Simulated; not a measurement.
# Br8Pd4, r2SCAN: a self-consistent calculation at fixed positions

Program: an electronic-structure code (development build), plane waves with its own PAW datasets. The cell is a known structure type with other elements put in, at an estimated volume. It was generated, and needn't be a real material.

## Input

Lengths are in Å, energies in eV and positions fractional. Keys for the starting density, mixing and convergence are left out.

```yaml
crystal:
  lattice:
    - [7.547827, 0.0, 0.0]
    - [0.0, 4.519941, 0.0]
    - [0.0, 0.0, 9.046265]
  atoms:
    - { symbol: Br, position: [0.0284, 0.25, 0.8401] }
    - { symbol: Br, position: [0.4716, 0.75, 0.3401] }
    - { symbol: Br, position: [0.5284, 0.25, 0.6599] }
    - { symbol: Br, position: [0.9716, 0.75, 0.1599] }
    - { symbol: Pd, position: [0.2447, 0.25, 0.1149] }
    - { symbol: Pd, position: [0.2553, 0.75, 0.6149] }
    - { symbol: Pd, position: [0.7447, 0.25, 0.3851] }
    - { symbol: Pd, position: [0.7553, 0.75, 0.8851] }
    - { symbol: Br, position: [0.1422, 0.25, 0.4272] }
    - { symbol: Br, position: [0.3578, 0.75, 0.9272] }
    - { symbol: Br, position: [0.6422, 0.25, 0.0728] }
    - { symbol: Br, position: [0.8578, 0.75, 0.5728] }
kpoints:
  mp_grid: { grid: [3, 4, 2], shift: [0.5, 0.5, 0.0] }
magnetization:
  spin_polarized: false
scf:
  occupations: { method: fermi_dirac }
  lower_state_search: "off"
hamiltonian:
  pseudopotentials: { kind: paw }
  xc: r2scan
basis:
  ecutwfc: 500
```

## Result

- Free energy: -50282.7495 eV per cell, -4190.2291 eV per atom (its zero depends on the PAW datasets)
- Energy extrapolated to zero smearing: -50282.2930 eV per cell
- Valence electrons: 128
- k-points at the start of the run: 8
- Spin: not polarised

Electrons near each atom are the smooth valence density's integral over a sphere (radii in Å: Br 1.40, Pd 1.40). The spheres may overlap, only waves up to 11 Å⁻¹ are summed, and the values aren't ionic charges.

| Atom | Electrons |
|---|---|
| Br 1 | 5.92 |
| Br 2 | 5.92 |
| Br 3 | 5.92 |
| Br 4 | 5.92 |
| Pd 5 | 16.75 |
| Pd 6 | 16.75 |
| Pd 7 | 16.75 |
| Pd 8 | 16.75 |
| Br 9 | 5.92 |
| Br 10 | 5.92 |
| Br 11 | 5.92 |
| Br 12 | 5.92 |

Long-wave Fourier components of the smooth valence density, as the integral over the cell of the density times exp(-iG·r), in electrons:

| h k l | d, Å | Re | Im |
|---|---|---|---|
| 1 0 1 | 5.795 | 0.92 | 0.00 |
| 1 0 -1 | 5.795 | 0.92 | 0.00 |
| 0 0 2 | 4.523 | 10.9 | 0.00 |
| 0 1 1 | 4.043 | -29.8 | 0.00 |
| 0 1 -1 | 4.043 | 29.8 | 0.00 |
| 1 0 2 | 3.880 | -41.3 | 0.00 |
| 1 0 -2 | 3.880 | 41.3 | 0.00 |
| 2 0 0 | 3.774 | -42.0 | 0.00 |
| 1 1 1 | 3.564 | -30.2 | 0.00 |
| 1 1 -1 | 3.564 | -30.2 | 0.00 |
| 1 -1 1 | 3.564 | 30.2 | 0.00 |
| 1 -1 -1 | 3.564 | 30.2 | 0.00 |
| 2 0 1 | 3.483 | -4.14 | 0.00 |
| 2 0 -1 | 3.483 | 4.14 | 0.00 |

This state isn't known to be the ground state.
